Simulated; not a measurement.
# B6Th, a composed functional: a self-consistent calculation at fixed positions

Program: an electronic-structure code (development build), plane waves with its own PAW datasets. The cell is strained, with displaced atoms. It was generated, and needn't be a real material.

## Input

Lengths are in Å, energies in eV and positions fractional. Keys for the starting density, mixing and convergence are left out.

```yaml
crystal:
  lattice:
    - [4.034106, -0.019109, 0.001523]
    - [-0.019109, 4.034504, 0.014612]
    - [0.001523, 0.014612, 4.022977]
  atoms:
    - { symbol: B, position: [0.220106, 0.498824, 0.473452] }
    - { symbol: B, position: [0.48756, 0.218728, 0.46168] }
    - { symbol: B, position: [0.804917, 0.48966, 0.467799] }
    - { symbol: B, position: [0.488579, 0.849988, 0.524703] }
    - { symbol: B, position: [0.503349, 0.520722, 0.200511] }
    - { symbol: B, position: [0.519481, 0.516593, 0.829472] }
    - { symbol: Th, position: [0.020133, 0.002514, 0.002062] }
kpoints:
  mp_grid: { grid: [5, 5, 5], shift: [0.0, 0.5, 0.0] }
magnetization:
  spin_polarized: false
scf:
  occupations: { method: fermi_dirac }
  lower_state_search: "off"
hamiltonian:
  pseudopotentials: { kind: paw }
  xc: { exchange: { slater: 0.41, rpw86: 0.59 }, correlation: pbe }
basis:
  ecutwfc: 420
```

## Result

- Free energy: -14021.1019 eV per cell, -2003.0146 eV per atom (its zero depends on the PAW datasets)
- Energy extrapolated to zero smearing: -14021.0750 eV per cell
- Valence electrons: 30
- k-points at the start of the run: 63
- Spin: not polarised

Electrons near each atom are the smooth valence density's integral over a sphere (radii in Å: B 1.15, Th 1.40). The spheres may overlap, only waves up to 11 Å⁻¹ are summed, and the values aren't ionic charges.

| Atom | Electrons |
|---|---|
| B 1 | 3.88 |
| B 2 | 4.11 |
| B 3 | 3.62 |
| B 4 | 3.57 |
| B 5 | 4.19 |
| B 6 | 3.55 |
| Th 7 | 8.60 |

Long-wave Fourier components of the smooth valence density, as its integral over the cell times exp(-iG·r), in electrons:

| h k l | d, Å | Re | Im |
|---|---|---|---|
| 0 1 0 | 4.034 | -0.24 | -0.13 |
| 1 0 0 | 4.034 | -0.81 | -0.91 |
| 0 0 1 | 4.023 | -0.09 | -1.18 |
| 1 -1 0 | 2.866 | 4.28 | -0.53 |
| 0 1 1 | 2.859 | 3.45 | 1.13 |
| 1 0 1 | 2.850 | 4.11 | 0.04 |
| 1 0 -1 | 2.847 | 4.31 | -0.15 |
| 1 1 0 | 2.839 | 4.21 | -0.75 |
| 0 1 -1 | 2.838 | 4.32 | -0.22 |
| 1 -1 -1 | 2.339 | 4.23 | 0.10 |
| 1 -1 1 | 2.329 | 3.66 | -0.14 |
| 1 1 1 | 2.326 | 4.19 | -0.72 |
| 1 1 -1 | 2.313 | 3.39 | -0.50 |
| 0 2 0 | 2.017 | 2.74 | 0.11 |

This state isn't known to be the ground state.
